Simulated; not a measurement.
# Li2Ti2O4, r2SCAN: a self-consistent calculation at fixed positions

Program: an electronic-structure code (development build), plane waves with its own PAW datasets. The cell is a known structure type with other elements put in, at an estimated volume. It was generated, and needn't be a real material.

## Input

Lengths are in Å, energies in eV and positions fractional. Keys for the starting density, mixing and convergence are left out.

```yaml
crystal:
  lattice:
    - [2.77864985, 4.81275998, 0.0]
    - [-1.38932492, 2.40637999, 0.0]
    - [0.0, -1.6042497, 4.70203324]
  atoms:
    - { symbol: Li, position: [0.0, 0.0, 0.0] }
    - { symbol: Li, position: [0.5, 0.0, 0.0] }
    - { symbol: Ti, position: [0.25, 0.5, 0.5] }
    - { symbol: Ti, position: [0.75, 0.5, 0.5] }
    - { symbol: O, position: [0.11875, 0.2375, 0.7125] }
    - { symbol: O, position: [0.61875, 0.2375, 0.7125] }
    - { symbol: O, position: [0.38125, 0.7625, 0.2875] }
    - { symbol: O, position: [0.88125, 0.7625, 0.2875] }
kpoints:
  mp_grid: { grid: [4, 7, 4], shift: [0.0, 0.5, 0.0] }
magnetization:
  spin_polarized: true
scf:
  occupations: { method: fermi_dirac, width: 0.0842 }
hamiltonian:
  pseudopotentials: { kind: paw }
  xc: r2scan
basis:
  ecutwfc: 500
```

## Result

- Free energy: -7703.0174 eV per cell, -962.8772 eV per atom (its zero depends on the PAW datasets)
- Energy extrapolated to zero smearing: -7702.9858 eV per cell
- Valence electrons: 54
- k-points at the start of the run: 58
- Spin: collinear
- Total spin moment of the cell: about 1.5 μB

Electrons near each atom are the smooth valence density's integral over a sphere (radii in Å: Li 1.40, Ti 1.40, O 0.95). The spheres may overlap, only waves up to 11 Å⁻¹ are summed, and the values aren't ionic charges. The spin moments are the program's own, from other spheres that don't overlap.

| Atom | Electrons | Spin moment, μB |
|---|---|---|
| Li 1 | 3.55 | 0.00 |
| Li 2 | 3.55 | 0.00 |
| Ti 3 | 13.10 | 0.45 |
| Ti 4 | 13.10 | 0.45 |
| O 5 | 5.97 | 0.03 |
| O 6 | 5.97 | 0.03 |
| O 7 | 5.97 | 0.03 |
| O 8 | 5.97 | 0.03 |

Long-wave Fourier components of the smooth valence density, as the integral over the cell of the density times exp(-iG·r), in electrons:

| h k l | d, Å | Re | Im |
|---|---|---|---|
| 0 0 1 | 4.702 | -19.3 | 0.00 |
| 2 0 0 | 2.372 | -7.41 | 0.00 |
| 0 1 0 | 2.372 | -7.41 | 0.00 |
| 2 1 -1 | 2.372 | -7.41 | 0.00 |
| 0 0 2 | 2.351 | 1.67 | 0.00 |
| 2 0 -1 | 2.277 | 0.29 | 0.00 |
| 0 1 -1 | 2.277 | 0.29 | 0.00 |
| 2 1 0 | 2.277 | 0.29 | 0.00 |
| 2 0 1 | 1.988 | 24.3 | 0.00 |
| 0 1 1 | 1.988 | 24.3 | 0.00 |
| 2 1 -2 | 1.988 | 24.3 | 0.00 |
| 0 1 -2 | 1.831 | -1.59 | 0.00 |
| 2 1 1 | 1.831 | -1.59 | 0.00 |
| 2 0 -2 | 1.831 | -1.59 | 0.00 |

This state isn't known to be the ground state.
